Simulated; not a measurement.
# O8Re2Sb2, r2SCAN with spin-orbit coupling: a self-consistent calculation at fixed positions

Program: an electronic-structure code (development build), plane waves with its own PAW datasets. The cell is a known structure type with other elements put in, at an estimated volume. It was generated, and needn't be a real material.

## Input

Lengths are in Å, energies in eV and positions fractional. Keys for the starting density, mixing and convergence are left out.

```yaml
crystal:
  lattice:
    - [0.0, 6.017933, 0.0]
    - [5.606467, -3.008967, 0.0]
    - [1.941263, 0.0, -4.740352]
  atoms:
    - { symbol: O, position: [0.1888, 0.1964, 0.968] }
    - { symbol: O, position: [0.9924, 0.8036, 0.532] }
    - { symbol: O, position: [0.8112, 0.8036, 0.032] }
    - { symbol: O, position: [0.0076, 0.1964, 0.468] }
    - { symbol: O, position: [0.4782, 0.2282, 0.5312] }
    - { symbol: O, position: [0.25, 0.7718, 0.9688] }
    - { symbol: O, position: [0.5218, 0.7718, 0.4688] }
    - { symbol: O, position: [0.75, 0.2282, 0.0312] }
    - { symbol: Re, position: [0.18801, 0.0, 0.75] }
    - { symbol: Re, position: [0.81199, 0.0, 0.25] }
    - { symbol: Sb, position: [0.5, 0.5, 0.0] }
    - { symbol: Sb, position: [0.0, 0.5, 0.5] }
kpoints:
  mp_grid: { grid: [4, 4, 4], shift: [0.0, 0.0, 0.5] }
magnetization:
  noncollinear: true
  spin_orbit: true
scf:
  occupations: { method: fermi_dirac, width: 0.0242 }
hamiltonian:
  pseudopotentials: { kind: paw_fr }
  xc: r2scan
basis:
  ecutwfc: 500
```

## Result

- Free energy: -39229.6076 eV per cell, -3269.1340 eV per atom (its zero depends on the PAW datasets)
- Energy extrapolated to zero smearing: -39229.6010 eV per cell
- Valence electrons: 108
- k-points at the start of the run: 20
- Spin: spinor wavefunctions, with every site's spin moment under 0.01 μB

Electrons near each atom are the smooth valence density's integral over a sphere (radii in Å: O 0.95, Re 1.40, Sb 1.40). The spheres may overlap, only waves up to 11 Å⁻¹ are summed, and the values aren't ionic charges.

| Atom | Electrons |
|---|---|
| O 1 | 5.84 |
| O 2 | 5.84 |
| O 3 | 5.84 |
| O 4 | 5.84 |
| O 5 | 5.79 |
| O 6 | 5.79 |
| O 7 | 5.79 |
| O 8 | 5.79 |
| Re 9 | 15.14 |
| Re 10 | 15.14 |
| Sb 11 | 13.08 |
| Sb 12 | 13.08 |

Long-wave Fourier components of the smooth valence density, as its integral over the cell times exp(-iG·r), in electrons:

| h k l | d, Å | Re | Im |
|---|---|---|---|
| 1 0 0 | 5.206 | 13.1 | 0.00 |
| 1 -1 0 | 5.206 | 13.1 | 0.00 |
| 0 1 0 | 5.188 | 9.58 | 0.00 |
| 1 -1 -1 | 3.893 | -5.17 | 0.00 |
| 1 0 1 | 3.893 | 5.17 | 0.00 |
| 1 0 -1 | 3.214 | -34.6 | 0.00 |
| 1 -1 1 | 3.214 | 34.6 | 0.00 |
| 1 1 1 | 3.022 | 32.7 | 0.00 |
| 1 -2 -1 | 3.022 | -32.7 | 0.00 |
| 2 -1 0 | 3.009 | -24.1 | 0.00 |
| 1 1 0 | 2.999 | 8.26 | 0.00 |
| 1 -2 0 | 2.999 | 8.26 | 0.00 |
| 2 0 0 | 2.603 | 7.78 | 0.00 |
| 2 -2 0 | 2.603 | 7.78 | 0.00 |

A later search on this cell and these settings reached a state 2.0 meV per atom lower, so the state above isn't the ground state.
